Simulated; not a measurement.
# RuNb, r2SCAN: a self-consistent calculation at fixed positions

Program: an electronic-structure code (development build), plane waves with its own PAW datasets. The cell is strained, with displaced atoms. It was generated, and needn't be a real material.

## Input

Lengths are in Å, energies in eV and positions fractional. Keys for the starting density, mixing and convergence are left out.

```yaml
crystal:
  lattice:
    - [3.098936, 0.017649, 0.002696]
    - [0.017649, 3.185053, -4.0e-05]
    - [0.002696, -4.0e-05, 3.299506]
  atoms:
    - { symbol: Ru, position: [0.514415, 0.449187, 0.431638] }
    - { symbol: Nb, position: [0.980545, 0.057952, 0.994124] }
kpoints:
  mp_grid: { grid: [6, 6, 6], shift: [0.0, 0.0, 0.0] }
magnetization:
  spin_polarized: false
scf:
  occupations: { method: tetrahedron }
  lower_state_search: "off"
hamiltonian:
  pseudopotentials: { kind: paw }
  xc: r2scan
basis:
  ecutwfc: 500
```

## Result

- Free energy: -10454.3757 eV per cell, -5227.1879 eV per atom (its zero depends on the PAW datasets)
- Valence electrons: 29
- k-points at the start of the run: 112
- Spin: not polarised

Electrons near each atom are the smooth valence density's integral over a sphere (radii in Å: Ru 1.40, Nb 1.40). The spheres may overlap, only waves up to 11 Å⁻¹ are summed, and the values aren't ionic charges.

| Atom | Electrons |
|---|---|
| Ru 1 | 15.44 |
| Nb 2 | 11.57 |

Long-wave Fourier components of the smooth valence density, as its integral over the cell times exp(-iG·r), in electrons:

| h k l | d, Å | Re | Im |
|---|---|---|---|
| 0 0 1 | 3.300 | -2.05 | -4.14 |
| 0 1 0 | 3.185 | -2.95 | -5.86 |
| 1 0 0 | 3.099 | -2.98 | 1.79 |
| 0 1 -1 | 2.292 | 11.3 | -2.62 |
| 0 1 1 | 2.292 | 9.55 | 3.31 |
| 1 0 1 | 2.261 | 11.1 | 3.03 |
| 1 0 -1 | 2.257 | 10.5 | -3.05 |
| 1 1 0 | 2.234 | 11.0 | 0.48 |
| 1 -1 0 | 2.209 | 10.0 | -0.65 |
| 1 1 1 | 1.851 | -0.82 | -3.66 |
| 1 1 -1 | 1.849 | -1.81 | 0.12 |
| 1 -1 1 | 1.836 | -2.18 | 1.45 |
| 1 -1 -1 | 1.834 | -0.45 | 4.96 |
| 0 0 2 | 1.650 | 4.85 | 3.10 |

This state isn't known to be the ground state.
